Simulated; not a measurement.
# IrZr, LDA: a self-consistent calculation at fixed positions

Program: an electronic-structure code (development build), plane waves with its own PAW datasets. The cell is a known structure type with other elements put in, at an estimated volume. It was generated, and needn't be a real material.

## Input

Lengths are in Å, energies in eV and positions fractional. Keys for the starting density, mixing and convergence are left out.

```yaml
crystal:
  lattice:
    - [3.24071822, 0.0, 0.0]
    - [0.0, 3.24071822, 0.0]
    - [0.0, 0.0, 3.24071822]
  atoms:
    - { symbol: Ir, position: [0.0, 0.0, 0.0] }
    - { symbol: Zr, position: [0.5, 0.5, 0.5] }
kpoints:
  mp_grid: { grid: [6, 6, 6], shift: [0.5, 0.5, 0.5] }
magnetization:
  spin_polarized: false
scf:
  occupations: { method: fermi_dirac, width: 0.0125 }
  lower_state_search: "off"
hamiltonian:
  pseudopotentials: { kind: paw }
  xc: lda
basis:
  ecutwfc: 420
```

## Result

- Free energy: -15742.3557 eV per cell, -7871.1779 eV per atom (its zero depends on the PAW datasets)
- Energy extrapolated to zero smearing: -15742.3534 eV per cell
- Valence electrons: 29
- k-points at the start of the run: 10
- Spin: not polarised

Electrons near each atom are the smooth valence density's integral over a sphere (radii in Å: Ir 1.40, Zr 1.40). The spheres may overlap, only waves up to 11 Å⁻¹ are summed, and the values aren't ionic charges.

| Atom | Electrons |
|---|---|
| Ir 1 | 16.13 |
| Zr 2 | 10.28 |

Long-wave Fourier components of the smooth valence density, as its integral over the cell times exp(-iG·r), in electrons:

| h k l | d, Å | Re | Im |
|---|---|---|---|
| 0 0 1 | 3.241 | 4.26 | 0.00 |
| 0 1 0 | 3.241 | 4.26 | 0.00 |
| 1 0 0 | 3.241 | 4.26 | 0.00 |
| 0 1 1 | 2.292 | 11.1 | 0.00 |
| 0 1 -1 | 2.292 | 11.1 | 0.00 |
| 1 0 1 | 2.292 | 11.1 | 0.00 |
| 1 0 -1 | 2.292 | 11.1 | 0.00 |
| 1 1 0 | 2.292 | 11.1 | 0.00 |
| 1 -1 0 | 2.292 | 11.1 | 0.00 |
| 1 1 1 | 1.871 | 2.18 | 0.00 |
| 1 1 -1 | 1.871 | 2.18 | 0.00 |
| 1 -1 1 | 1.871 | 2.18 | 0.00 |
| 1 -1 -1 | 1.871 | 2.18 | 0.00 |
| 0 0 2 | 1.620 | 5.38 | 0.00 |

This state isn't known to be the ground state.
